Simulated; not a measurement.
# N8H16Mn2Cl4, r2SCAN: a self-consistent calculation at fixed positions

Program: an electronic-structure code (development build), plane waves with its own PAW datasets. The cell is a slab in vacuum. It was generated, and needn't be a real material.

## Input

Lengths are in Å, energies in eV and positions fractional. Keys for the starting density, mixing and convergence are left out.

```yaml
crystal:
  lattice:
    - [6.715953, 0.0, 0.0]
    - [0.017074, 6.158947, 0.0]
    - [0.0, 0.0, 23.7695876]
  atoms:
    - { symbol: "N", position: [0.186152, 0.256138, 0.36064377] }
    - { symbol: "N", position: [0.486978, 0.34823, 0.5126835] }
    - { symbol: "N", position: [0.499524, 0.228049, 0.46495291] }
    - { symbol: "N", position: [0.804586, 0.316528, 0.61986663] }
    - { symbol: "N", position: [0.904481, 0.771949, 0.37473369] }
    - { symbol: "N", position: [0.217349, 0.879994, 0.52568214] }
    - { symbol: "N", position: [0.909972, 0.890227, 0.42292782] }
    - { symbol: "N", position: [0.225427, 0.997799, 0.57544139] }
    - { symbol: H, position: [0.041712, 0.327225, 0.36066244] }
    - { symbol: H, position: [0.37615, 0.441353, 0.51412565] }
    - { symbol: H, position: [0.593386, 0.098968, 0.47467711] }
    - { symbol: H, position: [0.907404, 0.183138, 0.62951743] }
    - { symbol: H, position: [0.051927, 0.687669, 0.36915438] }
    - { symbol: H, position: [0.362728, 0.783934, 0.52544973] }
    - { symbol: H, position: [0.819897, 0.017388, 0.41499086] }
    - { symbol: H, position: [0.137391, 0.110429, 0.568315] }
    - { symbol: Mn, position: [0.207492, 0.052623, 0.44443578] }
    - { symbol: Mn, position: [0.515737, 0.154602, 0.59793826] }
    - { symbol: Cl, position: [0.004028, 0.366641, 0.48271258] }
    - { symbol: Cl, position: [0.326962, 0.459102, 0.64240019] }
    - { symbol: Cl, position: [0.400016, 0.745122, 0.40274354] }
    - { symbol: Cl, position: [0.712716, 0.843433, 0.55752464] }
    - { symbol: H, position: [0.297921, 0.371631, 0.35759981] }
    - { symbol: H, position: [0.625114, 0.476555, 0.51284574] }
    - { symbol: H, position: [0.554792, 0.337498, 0.43096264] }
    - { symbol: H, position: [0.880283, 0.417634, 0.58434859] }
    - { symbol: H, position: [0.797599, 0.65443, 0.37410275] }
    - { symbol: H, position: [0.107377, 0.755765, 0.531772] }
    - { symbol: H, position: [0.857976, 0.802668, 0.45669919] }
    - { symbol: H, position: [0.17067, 0.899623, 0.60994671] }
kpoints:
  mp_grid: { grid: [3, 3, 1], shift: [0.0, 0.0, 0.0] }
magnetization:
  spin_polarized: false
scf:
  occupations: { method: gaussian, width: 0.0156 }
  lower_state_search: "off"
hamiltonian:
  pseudopotentials: { kind: paw }
  xc: r2scan
efield:
  axis: 3
  dipole_correction: true
  amplitude: 0.059
basis:
  ecutwfc: 500
```

## Result

- Free energy: -15475.8726 eV per cell, -515.8624 eV per atom (its zero depends on the PAW datasets)
- Energy extrapolated to zero smearing: -15475.8726 eV per cell
- Valence electrons: 114
- k-points at the start of the run: 5
- Spin: not polarised

Electrons near each atom are the smooth valence density's integral over a sphere (radii in Å: N 1.02, H 0.66, Mn 1.40, Cl 1.28). The spheres may overlap, only waves up to 11 Å⁻¹ are summed, and the values aren't ionic charges.

| Atom | Electrons |
|---|---|
| N 1 | 5.01 |
| N 2 | 5.56 |
| N 3 | 5.54 |
| N 4 | 4.87 |
| N 5 | 5.55 |
| N 6 | 5.45 |
| N 7 | 5.64 |
| N 8 | 5.64 |
| H 9 | 0.88 |
| H 10 | 1.13 |
| H 11 | 0.92 |
| H 12 | 0.84 |
| H 13 | 0.79 |
| H 14 | 0.77 |
| H 15 | 0.99 |
| H 16 | 1.16 |
| Mn 17 | 14.04 |
| Mn 18 | 13.94 |
| Cl 19 | 6.19 |
| Cl 20 | 6.14 |
| Cl 21 | 6.18 |
| Cl 22 | 6.18 |
| H 23 | 0.92 |
| H 24 | 0.67 |
| H 25 | 0.79 |
| H 26 | 0.73 |
| H 27 | 0.96 |
| H 28 | 0.86 |
| H 29 | 0.95 |
| H 30 | 0.84 |

Long-wave Fourier components of the smooth valence density, as its integral over the cell times exp(-iG·r), in electrons:

| h k l | d, Å | Re | Im |
|---|---|---|---|
| 0 0 1 | 23.770 | -96.6 | 1.21 |
| 0 0 2 | 11.885 | 54.3 | -1.23 |
| 0 0 3 | 7.923 | -8.98 | -0.38 |
| 1 0 0 | 6.716 | -7.21 | -19.2 |
| 1 0 1 | 6.463 | 1.26 | 3.07 |
| 1 0 -1 | 6.463 | 11.7 | 29.4 |
| 0 1 0 | 6.159 | 20.5 | -17.3 |
| 0 1 1 | 5.962 | -9.75 | 11.4 |
| 0 1 -1 | 5.962 | -30.3 | 17.1 |
| 0 0 4 | 5.942 | -19.5 | 3.27 |
| 1 0 2 | 5.847 | 4.68 | 10.1 |
| 1 0 -2 | 5.847 | -13.5 | -29.3 |
| 0 1 2 | 5.468 | 2.44 | -3.79 |
| 0 1 -2 | 5.468 | 32.1 | -10.5 |

This state isn't known to be the ground state.
